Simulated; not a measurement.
# Cu2F4, a composed functional: a self-consistent calculation at fixed positions

Program: an electronic-structure code (development build), plane waves with its own PAW datasets. The cell matches entry 9009094 of the Crystallography Open Database, at 1.034 times its volume per atom.

## Input

Lengths are in Å, energies in eV and positions fractional. Keys for the starting density, mixing and convergence are left out.

```yaml
crystal:
  lattice:
    - [4.641438, 0.0, 0.0]
    - [0.0, 4.590878, 0.0]
    - [-0.389941, 0.0, 3.334484]
  atoms:
    - { symbol: Cu, position: [0.0, 0.0, 0.0], spin: 1.0 }
    - { symbol: Cu, position: [0.5, 0.5, 0.5], spin: -1.0 }
    - { symbol: F, position: [0.3, 0.3, 0.044], spin: 0.0 }
    - { symbol: F, position: [0.2, 0.8, 0.456], spin: 0.0 }
    - { symbol: F, position: [0.7, 0.7, 0.956], spin: 0.0 }
    - { symbol: F, position: [0.8, 0.2, 0.544], spin: 0.0 }
kpoints:
  mp_grid: { grid: [4, 4, 5], shift: [0, 0, 0] }
magnetization:
  spin_polarized: true
scf:
  occupations: { method: fermi_dirac, width: 0.0886 }
hamiltonian:
  pseudopotentials: { kind: paw }
  xc:
    exchange: pbe
    correlation: pbe
    exx: { coeff: 0.335, omega: 0.324 }
basis:
  ecutwfc: 420
```

## Result

- Free energy: -16480.0881 eV per cell, -2746.6813 eV per atom (its zero depends on the PAW datasets)
- Energy extrapolated to zero smearing: -16480.0881 eV per cell
- Valence electrons: 66
- k-points at the start of the run: 42
- Spin: collinear
- Total spin moment of the cell: about 0.0 μB

Electrons near each atom are the smooth valence density's integral over a sphere (radii in Å: Cu 1.40, F 0.96). The spheres may overlap, only waves up to 11 Å⁻¹ are summed, and the values aren't ionic charges. The spin moments are the program's own, from other spheres that don't overlap.

| Atom | Electrons | Spin moment, μB |
|---|---|---|
| Cu 1 | 18.65 | 0.85 |
| Cu 2 | 18.65 | -0.85 |
| F 3 | 6.78 | 0.00 |
| F 4 | 6.78 | 0.00 |
| F 5 | 6.78 | 0.00 |
| F 6 | 6.78 | 0.00 |

Long-wave Fourier components of the smooth valence density, as its integral over the cell times exp(-iG·r), in electrons:

| h k l | d, Å | Re | Im |
|---|---|---|---|
| 1 1 0 | 3.253 | 31.8 | 0.00 |
| 1 -1 0 | 3.253 | 31.8 | 0.00 |
| 1 0 -1 | 2.864 | 27.3 | 0.00 |
| 0 1 1 | 2.698 | 21.2 | 0.00 |
| 0 1 -1 | 2.698 | 21.2 | 0.00 |
| 1 0 1 | 2.564 | 15.6 | 0.00 |
| 1 1 -1 | 2.430 | -18.2 | 0.00 |
| 1 -1 -1 | 2.430 | 18.2 | 0.00 |
| 2 0 0 | 2.305 | 10.3 | 0.00 |
| 0 2 0 | 2.295 | 10.3 | 0.00 |
| 1 1 1 | 2.239 | -14.2 | 0.00 |
| 1 -1 1 | 2.239 | 14.2 | 0.00 |
| 2 1 0 | 2.060 | 9.34 | 0.00 |
| 2 -1 0 | 2.060 | -9.34 | 0.00 |

This state isn't known to be the ground state.
